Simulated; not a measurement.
# RhLu, a composed functional: a self-consistent calculation at fixed positions

Program: an electronic-structure code (development build), plane waves with its own PAW datasets. The cell is a known structure type with other elements put in, at an estimated volume. It was generated, and needn't be a real material.

## Input

Lengths are in Å, energies in eV and positions fractional. Keys for the starting density, mixing and convergence are left out.

```yaml
crystal:
  lattice:
    - [3.355208, 0.0, 0.0]
    - [0.0, 3.355208, 0.0]
    - [0.0, 0.0, 3.355208]
  atoms:
    - { symbol: Rh, position: [0.5, 0.5, 0.5] }
    - { symbol: Lu, position: [0.0, 0.0, 0.0] }
kpoints:
  mp_grid: { grid: [3, 3, 3], shift: [0, 0, 0] }
magnetization:
  spin_polarized: false
scf:
  occupations: { method: gaussian, width: 0.077 }
hamiltonian:
  pseudopotentials: { kind: paw }
  xc:
    exchange: hjs_pbesol
    correlation: pbesol
    exx: { coeff: 0.242, omega: 0.178 }
basis:
  ecutwfc: 420
```

## Result

The hybrid ran on the mesh above. Its free energy and density were then corrected to a 5×5×5 mesh, by adding the change that a PBEsol run showed between the two meshes.

- Free energy: -21001.5794 eV per cell, -10500.7897 eV per atom (its zero depends on the PAW datasets)
- Valence electrons: 42
- k-points at the start of the run: 4
- Spin: not polarised

Electrons near each atom are the smooth valence density's integral over a sphere (radii in Å: Rh 1.40, Lu 1.40). The spheres may overlap, only waves up to 11 Å⁻¹ are summed, and the values aren't ionic charges.

| Atom | Electrons |
|---|---|
| Rh 1 | 16.33 |
| Lu 2 | 22.97 |

Long-wave Fourier components of the smooth valence density, as its integral over the cell times exp(-iG·r), in electrons:

| h k l | d, Å | Re | Im |
|---|---|---|---|
| 0 0 1 | 3.355 | 6.51 | 0.00 |
| 0 1 0 | 3.355 | 6.51 | 0.00 |
| 1 0 0 | 3.355 | 6.51 | 0.00 |
| 0 1 1 | 2.373 | 23.0 | 0.00 |
| 0 1 -1 | 2.373 | 23.0 | 0.00 |
| 1 0 1 | 2.373 | 23.0 | 0.00 |
| 1 0 -1 | 2.373 | 23.0 | 0.00 |
| 1 1 0 | 2.373 | 23.0 | 0.00 |
| 1 -1 0 | 2.373 | 23.0 | 0.00 |
| 1 1 1 | 1.937 | 5.92 | 0.00 |
| 1 1 -1 | 1.937 | 5.92 | 0.00 |
| 1 -1 1 | 1.937 | 5.92 | 0.00 |
| 1 -1 -1 | 1.937 | 5.92 | 0.00 |
| 0 0 2 | 1.678 | 15.0 | 0.00 |

This state isn't known to be the ground state.
